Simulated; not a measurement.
# ErH2, PBE +U: a self-consistent calculation at fixed positions

Program: an electronic-structure code (development build), plane waves with its own PAW datasets. The cell is a known structure type with other elements put in, then strained and with its atoms displaced. It was generated, and needn't be a real material.

## Input

Lengths are in Å, energies in eV and positions fractional. Keys for the starting density, mixing and convergence are left out.

```yaml
crystal:
  lattice:
    - [-0.000334, 2.543831, 2.543752]
    - [2.543221, -0.000155, 2.543573]
    - [2.543046, 2.543478, 1.9e-05]
  atoms:
    - { symbol: Er, position: [0.993999, 0.969826, 0.021825], spin: 3.0 }
    - { symbol: H, position: [0.280447, 0.2527, 0.231311] }
    - { symbol: H, position: [0.775888, 0.721676, 0.739041] }
kpoints:
  mp_grid: { grid: [6, 6, 6], shift: [0.0, 0.0, 0.0] }
magnetization:
  spin_polarized: true
scf:
  occupations: { method: fermi_dirac, width: 0.0457 }
hamiltonian:
  pseudopotentials: { kind: paw }
  xc: pbe
  hubbard:
    projectors: all-electron-ortho-atomic
    sites: [{ species: Er, l: f, u_eff: 3.62 }]
basis:
  ecutwfc: 420
```

## Result

- Free energy: -12120.2956 eV per cell, -4040.0985 eV per atom (its zero depends on the PAW datasets)
- Energy extrapolated to zero smearing: -12120.2897 eV per cell
- Valence electrons: 24
- k-points at the start of the run: 112
- Spin: collinear
- Total spin moment of the cell: about 2.9 μB

Electrons near each atom are the smooth valence density's integral over a sphere (radii in Å: Er 1.40, H 0.66). The spheres may overlap, only waves up to 11 Å⁻¹ are summed, and the values aren't ionic charges. The spin moments are the program's own, from other spheres that don't overlap.

| Atom | Electrons | Spin moment, μB |
|---|---|---|
| Er 1 | 19.94 | 2.83 |
| H 2 | 0.71 | 0.00 |
| H 3 | 0.71 | 0.00 |

Eigenvalues of the Hubbard occupation matrices (spin up; spin down):

- Er 1 4f: 1.00 1.00 1.00 1.00 1.00 1.00 1.00; 0.02 0.03 0.11 1.00 1.00 1.00 1.00

Long-wave Fourier components of the smooth valence density, as its integral over the cell times exp(-iG·r), in electrons:

| h k l | d, Å | Re | Im |
|---|---|---|---|
| 1 0 0 | 2.937 | 14.1 | 0.53 |
| 0 1 0 | 2.937 | 13.8 | 2.65 |
| 1 1 1 | 2.937 | 14.2 | 1.27 |
| 0 0 1 | 2.937 | 14.1 | -1.93 |
| 1 0 1 | 2.544 | 11.4 | -1.16 |
| 1 1 0 | 2.544 | 11.2 | 3.02 |
| 0 1 1 | 2.543 | 11.5 | 0.44 |
| 2 1 1 | 1.799 | 9.60 | 0.98 |
| 1 -1 0 | 1.799 | 9.57 | -1.55 |
| 0 1 -1 | 1.799 | 9.22 | 2.83 |
| 1 0 -1 | 1.799 | 9.53 | 1.32 |
| 1 2 1 | 1.798 | 9.33 | 2.51 |
| 1 1 2 | 1.798 | 9.68 | -0.34 |
| 2 0 1 | 1.534 | 6.86 | -0.43 |

This state isn't known to be the ground state. An open f shell has many self-consistent states, and a run often ends in a higher one.
